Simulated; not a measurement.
# Fe2Ge2Ho, r2SCAN: a self-consistent calculation at fixed positions

Program: an electronic-structure code (development build), plane waves with its own PAW datasets. The cell is a known structure type with other elements put in, at an estimated volume. It was generated, and needn't be a real material.

## Input

Lengths are in Å, energies in eV and positions fractional. Keys for the starting density, mixing and convergence are left out.

```yaml
crystal:
  lattice:
    - [0.0, 3.916035, 0.0]
    - [3.916035, 0.0, 0.0]
    - [1.958017, 1.958017, -5.187351]
  atoms:
    - { symbol: Fe, position: [0.75, 0.25, 0.5] }
    - { symbol: Fe, position: [0.25, 0.75, 0.5] }
    - { symbol: Ge, position: [0.375, 0.375, 0.25] }
    - { symbol: Ge, position: [0.625, 0.625, 0.75] }
    - { symbol: Ho, position: [0.0, 0.0, 0.0] }
kpoints:
  mp_grid: { grid: [5, 5, 4], shift: [0.5, 0.5, 0.5] }
magnetization:
  spin_polarized: false
scf:
  occupations: { method: fermi_dirac }
hamiltonian:
  pseudopotentials: { kind: paw }
  xc: r2scan
basis:
  ecutwfc: 500
```

## Result

- Free energy: -28906.5813 eV per cell, -5781.3163 eV per atom (its zero depends on the PAW datasets)
- Energy extrapolated to zero smearing: -28906.3209 eV per cell
- Valence electrons: 81
- k-points at the start of the run: 50 (the crystal's symmetry wasn't imposed)
- Spin: not polarised

Electrons near each atom are the smooth valence density's integral over a sphere (radii in Å: Fe 1.40, Ge 1.40, Ho 1.40). The spheres may overlap, only waves up to 11 Å⁻¹ are summed, and the values aren't ionic charges.

| Atom | Electrons |
|---|---|
| Fe 1 | 15.99 |
| Fe 2 | 15.99 |
| Ge 3 | 13.53 |
| Ge 4 | 13.53 |
| Ho 5 | 18.93 |

Long-wave Fourier components of the smooth valence density, as its integral over the cell times exp(-iG·r), in electrons:

| h k l | d, Å | Re | Im |
|---|---|---|---|
| 0 0 1 | 5.187 | -10.8 | 0.00 |
| 0 1 0 | 3.664 | 0.08 | 0.00 |
| 1 0 0 | 3.664 | 0.08 | 0.00 |
| 0 1 1 | 3.664 | 0.08 | 0.00 |
| 1 0 1 | 3.664 | 0.08 | 0.00 |
| 1 -1 0 | 2.769 | 9.42 | 0.00 |
| 1 1 1 | 2.769 | 9.42 | 0.00 |
| 0 0 2 | 2.594 | 15.1 | 0.00 |
| 0 1 -1 | 2.592 | 24.7 | 0.00 |
| 1 0 -1 | 2.592 | 24.7 | 0.00 |
| 0 1 2 | 2.592 | 24.7 | 0.00 |
| 1 0 2 | 2.592 | 24.7 | 0.00 |
| 1 1 0 | 2.443 | 31.5 | 0.00 |
| 1 -1 1 | 2.443 | 31.5 | 0.00 |

This state isn't known to be the ground state.
